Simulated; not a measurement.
# Y4Na4O8, r2SCAN: a self-consistent calculation at fixed positions

Program: an electronic-structure code (development build), plane waves with its own PAW datasets. The cell is a slab in vacuum. It was generated, and needn't be a real material.

## Input

Lengths are in Å, energies in eV and positions fractional. Keys for the starting density, mixing and convergence are left out.

```yaml
crystal:
  lattice:
    - [6.200756, 0.0, 0.0]
    - [2.29925, 5.65733, 0.0]
    - [0.0, 0.0, 14.448392]
  atoms:
    - { symbol: "Y", position: [0.973444, 0.824718, 0.287795] }
    - { symbol: "Y", position: [0.474477, 0.770574, 0.161927] }
    - { symbol: Na, position: [0.498311, 0.255234, 0.066284] }
    - { symbol: Na, position: [0.990801, 0.278279, 0.402659] }
    - { symbol: "Y", position: [0.011157, 0.726173, 0.045332] }
    - { symbol: "Y", position: [0.529707, 0.80585, 0.416363] }
    - { symbol: O, position: [0.231397, 0.998062, 0.280522] }
    - { symbol: O, position: [0.782676, 0.570623, 0.285765] }
    - { symbol: O, position: [0.243642, 0.593072, 0.155914] }
    - { symbol: O, position: [0.753834, 0.012561, 0.162142] }
    - { symbol: Na, position: [0.443628, 0.321253, 0.269259] }
    - { symbol: Na, position: [0.982955, 0.233153, 0.18072] }
    - { symbol: O, position: [0.230951, 0.995466, 0.046519] }
    - { symbol: O, position: [0.783323, 0.511373, 0.053428] }
    - { symbol: O, position: [0.202877, 0.579148, 0.406275] }
    - { symbol: O, position: [0.726125, 0.994021, 0.403109] }
kpoints:
  mp_grid: { grid: [3, 3, 1], shift: [0.0, 0.0, 0.0] }
magnetization:
  spin_polarized: false
scf:
  occupations: { method: fermi_dirac }
  lower_state_search: "off"
hamiltonian:
  pseudopotentials: { kind: paw }
  xc: r2scan
basis:
  ecutwfc: 500
```

## Result

- Free energy: -25957.9505 eV per cell, -1622.3719 eV per atom (its zero depends on the PAW datasets)
- Energy extrapolated to zero smearing: -25957.9498 eV per cell
- Valence electrons: 128
- k-points at the start of the run: 5
- Spin: not polarised

Electrons near each atom are the smooth valence density's integral over a sphere (radii in Å: Y 1.40, Na 1.40, O 0.95). The spheres may overlap, only waves up to 11 Å⁻¹ are summed, and the values aren't ionic charges.

| Atom | Electrons |
|---|---|
| Y 1 | 9.00 |
| Y 2 | 8.93 |
| Na 3 | 8.33 |
| Na 4 | 8.23 |
| Y 5 | 8.88 |
| Y 6 | 8.93 |
| O 7 | 5.67 |
| O 8 | 5.61 |
| O 9 | 5.77 |
| O 10 | 5.65 |
| Na 11 | 8.28 |
| Na 12 | 8.47 |
| O 13 | 5.55 |
| O 14 | 5.56 |
| O 15 | 5.50 |
| O 16 | 5.71 |

Long-wave Fourier components of the smooth valence density, as its integral over the cell times exp(-iG·r), in electrons:

| h k l | d, Å | Re | Im |
|---|---|---|---|
| 0 0 1 | 14.448 | 13.2 | -85.1 |
| 0 0 2 | 7.224 | -6.85 | -5.58 |
| 1 0 0 | 5.745 | 5.66 | -0.59 |
| 0 1 0 | 5.657 | 4.38 | 9.76 |
| 1 0 1 | 5.338 | -0.59 | -6.55 |
| 1 0 -1 | 5.338 | 0.39 | 0.56 |
| 0 1 1 | 5.268 | 2.79 | -4.37 |
| 0 1 -1 | 5.268 | -6.77 | 2.99 |
| 1 1 0 | 5.105 | -0.19 | 1.25 |
| 0 0 3 | 4.816 | 7.01 | -26.8 |
| 1 1 1 | 4.813 | 6.39 | 1.38 |
| 1 1 -1 | 4.813 | 4.79 | 5.46 |
| 1 0 2 | 4.496 | -3.60 | 5.75 |
| 1 0 -2 | 4.496 | 1.56 | -3.67 |

This state isn't known to be the ground state.
